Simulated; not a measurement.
# N4Th3, PBE: a self-consistent calculation at fixed positions

Program: an electronic-structure code (development build), plane waves with its own PAW datasets. The cell is disordered. It was generated, and needn't be a real material.

## Input

Lengths are in Å, energies in eV and positions fractional. Keys for the starting density, mixing and convergence are left out.

```yaml
crystal:
  lattice:
    - [5.09955, 0.924618, -0.351289]
    - [-0.072107, 4.813862, 0.536532]
    - [-1.015565, 0.340536, 5.380956]
  atoms:
    - { symbol: "N", position: [0.569264, 0.955934, 0.97839] }
    - { symbol: "N", position: [0.669653, 0.064426, 0.428253] }
    - { symbol: Th, position: [0.405022, 0.653054, 0.418648] }
    - { symbol: Th, position: [0.744837, 0.420322, 0.026929] }
    - { symbol: Th, position: [0.077606, 0.91046, 0.809593] }
    - { symbol: "N", position: [0.192116, 0.213119, 0.35662] }
    - { symbol: "N", position: [0.398395, 0.147047, 0.155974] }
kpoints:
  mp_grid: { grid: [4, 4, 4], shift: [0.0, 0.0, 0.5] }
magnetization:
  spin_polarized: false
scf:
  occupations: { method: fermi_dirac }
  lower_state_search: "off"
hamiltonian:
  pseudopotentials: { kind: paw }
  xc: pbe
basis:
  ecutwfc: 420
```

## Result

- Free energy: -41233.8998 eV per cell, -5890.5571 eV per atom (its zero depends on the PAW datasets)
- Energy extrapolated to zero smearing: -41233.8121 eV per cell
- Valence electrons: 56
- k-points at the start of the run: 32
- Spin: not polarised

Electrons near each atom are the smooth valence density's integral over a sphere (radii in Å: N 1.02, Th 1.40). The spheres may overlap, only waves up to 11 Å⁻¹ are summed, and the values aren't ionic charges.

| Atom | Electrons |
|---|---|
| N 1 | 4.71 |
| N 2 | 4.66 |
| Th 3 | 8.65 |
| Th 4 | 8.70 |
| Th 5 | 8.62 |
| N 6 | 4.70 |
| N 7 | 4.76 |

Long-wave Fourier components of the smooth valence density, as its integral over the cell times exp(-iG·r), in electrons:

| h k l | d, Å | Re | Im |
|---|---|---|---|
| 0 0 1 | 5.201 | 3.83 | -6.19 |
| 1 0 0 | 4.940 | -7.79 | -1.17 |
| 0 1 0 | 4.670 | 7.19 | -1.73 |
| 1 0 -1 | 4.194 | 3.35 | -1.75 |
| 0 1 1 | 3.928 | -6.66 | 0.85 |
| 1 1 0 | 3.804 | 2.73 | -3.20 |
| 1 0 1 | 3.178 | -1.48 | 11.8 |
| 0 1 -1 | 3.150 | 7.16 | -3.18 |
| 1 -1 -1 | 3.124 | -6.40 | -10.6 |
| 1 1 -1 | 3.117 | -1.86 | -8.99 |
| 1 -1 0 | 3.092 | -1.69 | -1.32 |
| 1 1 1 | 3.027 | -3.59 | 3.04 |
| 1 0 -2 | 2.611 | -7.86 | 5.73 |
| 0 0 2 | 2.601 | 4.98 | 6.48 |

This state isn't known to be the ground state.
